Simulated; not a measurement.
# O3Pt2K2Na4, r2SCAN: a self-consistent calculation at fixed positions

Program: an electronic-structure code (development build), plane waves with its own PAW datasets. The cell is a crystal's, with a point defect. It was generated, and needn't be a real material.

## Input

Lengths are in Å, energies in eV and positions fractional. Keys for the starting density, mixing and convergence are left out.

```yaml
crystal:
  lattice:
    - [9.250243, 0.05794, 0.049978]
    - [0.032626, 5.418795, 0.003257]
    - [0.020572, 0.002381, 3.990017]
  atoms:
    - { symbol: O, position: [0.652552, 0.26541, 0.487349] }
    - { symbol: O, position: [0.345451, 0.732796, 0.488849] }
    - { symbol: O, position: [0.847442, 0.759531, 0.026641] }
    - { symbol: Pt, position: [0.490892, 0.49975, 0.484254] }
    - { symbol: Pt, position: [0.003287, 0.002751, 0.997153] }
    - { symbol: K, position: [0.492149, 0.013595, 0.972559] }
    - { symbol: K, position: [0.004977, 0.480118, 0.515787] }
    - { symbol: Na, position: [0.71622, 0.404804, 0.006031] }
    - { symbol: Na, position: [0.273963, 0.589107, 0.997744] }
    - { symbol: Na, position: [0.234289, 0.065916, 0.481558] }
    - { symbol: Na, position: [0.782075, 0.906903, 0.497608] }
kpoints:
  mp_grid: { grid: [2, 4, 5], shift: [0.0, 0.0, 0.0] }
magnetization:
  spin_polarized: false
scf:
  occupations: { method: fermi_dirac }
  lower_state_search: "off"
hamiltonian:
  pseudopotentials: { kind: paw }
  xc: r2scan
basis:
  ecutwfc: 500
```

## Result

- Free energy: -35819.7370 eV per cell, -3256.3397 eV per atom (its zero depends on the PAW datasets)
- Energy extrapolated to zero smearing: -35819.5938 eV per cell
- Valence electrons: 108
- k-points at the start of the run: 22
- Spin: not polarised

Electrons near each atom are the smooth valence density's integral over a sphere (radii in Å: O 0.95, Pt 1.40, K 1.40, Na 1.40). The spheres may overlap, only waves up to 11 Å⁻¹ are summed, and the values aren't ionic charges.

| Atom | Electrons |
|---|---|
| O 1 | 5.68 |
| O 2 | 5.77 |
| O 3 | 5.65 |
| Pt 4 | 17.46 |
| Pt 5 | 17.04 |
| K 6 | 7.89 |
| K 7 | 7.88 |
| Na 8 | 8.54 |
| Na 9 | 8.46 |
| Na 10 | 8.51 |
| Na 11 | 8.55 |

Long-wave Fourier components of the smooth valence density, as its integral over the cell times exp(-iG·r), in electrons:

| h k l | d, Å | Re | Im |
|---|---|---|---|
| 1 0 0 | 9.249 | -3.74 | 2.62 |
| 0 1 0 | 5.418 | 0.01 | 4.71 |
| 1 1 0 | 4.700 | 26.4 | 3.67 |
| 1 -1 0 | 4.651 | 15.3 | -3.43 |
| 2 0 0 | 4.625 | 7.73 | 6.94 |
| 0 0 1 | 3.990 | -5.16 | -2.21 |
| 1 0 1 | 3.678 | 18.0 | 5.39 |
| 1 0 -1 | 3.650 | 17.1 | 3.50 |
| 2 1 0 | 3.539 | -19.1 | -3.49 |
| 2 -1 0 | 3.497 | 18.2 | 4.83 |
| 0 1 1 | 3.215 | 11.6 | 4.51 |
| 0 1 -1 | 3.211 | 10.8 | 2.35 |
| 3 0 0 | 3.083 | 5.90 | -1.15 |
| 1 1 1 | 3.051 | 2.15 | 0.64 |

This state isn't known to be the ground state.
